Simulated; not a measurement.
# O2CuNa, revPBE0: a self-consistent calculation at fixed positions

Program: an electronic-structure code (development build), plane waves with its own PAW datasets. The cell is a known structure type with other elements put in, at an estimated volume. It was generated, and needn't be a real material.

## Input

Lengths are in Å, energies in eV and positions fractional. Keys for the starting density, mixing and convergence are left out.

```yaml
crystal:
  lattice:
    - [0.0, 2.91452064, 0.0]
    - [2.71580276, -1.45725982, 0.0]
    - [-0.72082361, 1.45725982, -5.33581454]
  atoms:
    - { symbol: O, position: [0.278, 0.761, 0.205], spin: 0.0 }
    - { symbol: O, position: [0.722, 0.239, 0.795], spin: 0.0 }
    - { symbol: Cu, position: [0.0, 0.0, 0.0], spin: 1.0 }
    - { symbol: Na, position: [0.5, 0.5, 0.5], spin: 0.0 }
kpoints:
  mp_grid: { grid: [7, 7, 4], shift: [0, 0, 0] }
magnetization:
  spin_polarized: true
scf:
  occupations: { method: fermi_dirac }
hamiltonian:
  pseudopotentials: { kind: paw }
  xc: revpbe0
basis:
  ecutwfc: 420
```

## Result

- Free energy: -9249.9542 eV per cell, -2312.4886 eV per atom (its zero depends on the PAW datasets)
- Energy extrapolated to zero smearing: -9249.9542 eV per cell
- Valence electrons: 40
- k-points at the start of the run: 99
- Spin: collinear
- Total spin moment of the cell: about 2.0 μB

Electrons near each atom are the smooth valence density's integral over a sphere (radii in Å: O 0.95, Cu 1.40, Na 1.40). The spheres may overlap, only waves up to 11 Å⁻¹ are summed, and the values aren't ionic charges. The spin moments are the program's own, from other spheres that don't overlap.

| Atom | Electrons | Spin moment, μB |
|---|---|---|
| O 1 | 5.65 | 0.48 |
| O 2 | 5.65 | 0.48 |
| Cu 3 | 18.89 | 1.04 |
| Na 4 | 8.57 | 0.01 |

Long-wave Fourier components of the smooth valence density, as its integral over the cell times exp(-iG·r), in electrons:

| h k l | d, Å | Re | Im |
|---|---|---|---|
| 0 0 1 | 5.336 | 12.2 | 0.00 |
| 0 1 0 | 2.691 | 7.82 | 0.00 |
| 0 0 2 | 2.668 | 12.9 | 0.00 |
| 0 1 -1 | 2.544 | 12.0 | 0.00 |
| 1 0 0 | 2.529 | 5.62 | 0.00 |
| 1 -1 1 | 2.529 | 5.62 | 0.00 |
| 1 0 1 | 2.457 | 11.4 | 0.00 |
| 1 -1 0 | 2.457 | 11.4 | 0.00 |
| 0 1 1 | 2.283 | 25.2 | 0.00 |
| 1 -1 2 | 2.145 | 23.5 | 0.00 |
| 1 0 -1 | 2.145 | 23.5 | 0.00 |
| 0 1 -2 | 2.036 | 2.45 | 0.00 |
| 1 0 2 | 2.019 | 3.74 | 0.00 |
| 1 -1 -1 | 2.019 | 3.74 | 0.00 |

This state isn't known to be the ground state.
